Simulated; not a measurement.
# Br8Na2Au2, r2SCAN: a self-consistent calculation at fixed positions

Program: an electronic-structure code (development build), plane waves with its own PAW datasets. The cell is a known structure type with other elements put in, at an estimated volume. It was generated, and needn't be a real material.

## Input

Lengths are in Å, energies in eV and positions fractional. Keys for the starting density, mixing and convergence are left out.

```yaml
crystal:
  lattice:
    - [0.0, 7.149602, 0.0]
    - [7.149602, 0.0, 0.0]
    - [3.574801, 3.574801, -6.648876]
  atoms:
    - { symbol: Br, position: [0.812, 0.312, 0.73] }
    - { symbol: Br, position: [0.312, 0.458, 0.73] }
    - { symbol: Br, position: [0.458, 0.958, 0.73] }
    - { symbol: Br, position: [0.958, 0.812, 0.73] }
    - { symbol: Br, position: [0.688, 0.542, 0.27] }
    - { symbol: Br, position: [0.188, 0.688, 0.27] }
    - { symbol: Br, position: [0.042, 0.188, 0.27] }
    - { symbol: Br, position: [0.542, 0.042, 0.27] }
    - { symbol: Na, position: [0.25, 0.25, 0.5] }
    - { symbol: Na, position: [0.75, 0.75, 0.5] }
    - { symbol: Au, position: [0.5, 0.0, 0.0] }
    - { symbol: Au, position: [0.0, 0.5, 0.0] }
kpoints:
  mp_grid: { grid: [3, 3, 3], shift: [0.0, 0.0, 0.5] }
magnetization:
  spin_polarized: false
scf:
  occupations: { method: fermi_dirac, width: 0.1221 }
  lower_state_search: "off"
hamiltonian:
  pseudopotentials: { kind: paw }
  xc: r2scan
basis:
  ecutwfc: 500
```

## Result

- Free energy: -51655.5187 eV per cell, -4304.6266 eV per atom (its zero depends on the PAW datasets)
- Energy extrapolated to zero smearing: -51655.4980 eV per cell
- Valence electrons: 112
- k-points at the start of the run: 6
- Spin: not polarised

Electrons near each atom are the smooth valence density's integral over a sphere (radii in Å: Br 1.40, Na 1.40, Au 1.40). The spheres may overlap, only waves up to 11 Å⁻¹ are summed, and the values aren't ionic charges.

| Atom | Electrons |
|---|---|
| Br 1 | 6.06 |
| Br 2 | 6.06 |
| Br 3 | 6.06 |
| Br 4 | 6.06 |
| Br 5 | 6.06 |
| Br 6 | 6.06 |
| Br 7 | 6.06 |
| Br 8 | 6.06 |
| Na 9 | 8.20 |
| Na 10 | 8.20 |
| Au 11 | 17.72 |
| Au 12 | 17.72 |

Long-wave Fourier components of the smooth valence density, as the integral over the cell of the density times exp(-iG·r), in electrons:

| h k l | d, Å | Re | Im |
|---|---|---|---|
| 0 0 1 | 6.649 | 11.7 | 0.00 |
| 1 1 1 | 5.056 | -23.9 | 0.00 |
| 1 -1 0 | 5.056 | -23.9 | 0.00 |
| 1 1 0 | 4.024 | -42.0 | 0.00 |
| 1 1 2 | 4.024 | -42.0 | 0.00 |
| 1 -1 1 | 4.024 | -42.0 | 0.00 |
| 1 -1 -1 | 4.024 | -42.0 | 0.00 |
| 0 2 1 | 3.575 | 22.6 | 0.00 |
| 2 0 1 | 3.575 | 22.6 | 0.00 |
| 0 0 2 | 3.324 | 12.7 | 0.00 |
| 0 2 0 | 3.149 | 12.2 | 0.00 |
| 0 2 2 | 3.149 | 12.2 | 0.00 |
| 2 0 0 | 3.149 | 12.2 | 0.00 |
| 2 0 2 | 3.149 | 12.2 | 0.00 |

This state isn't known to be the ground state.
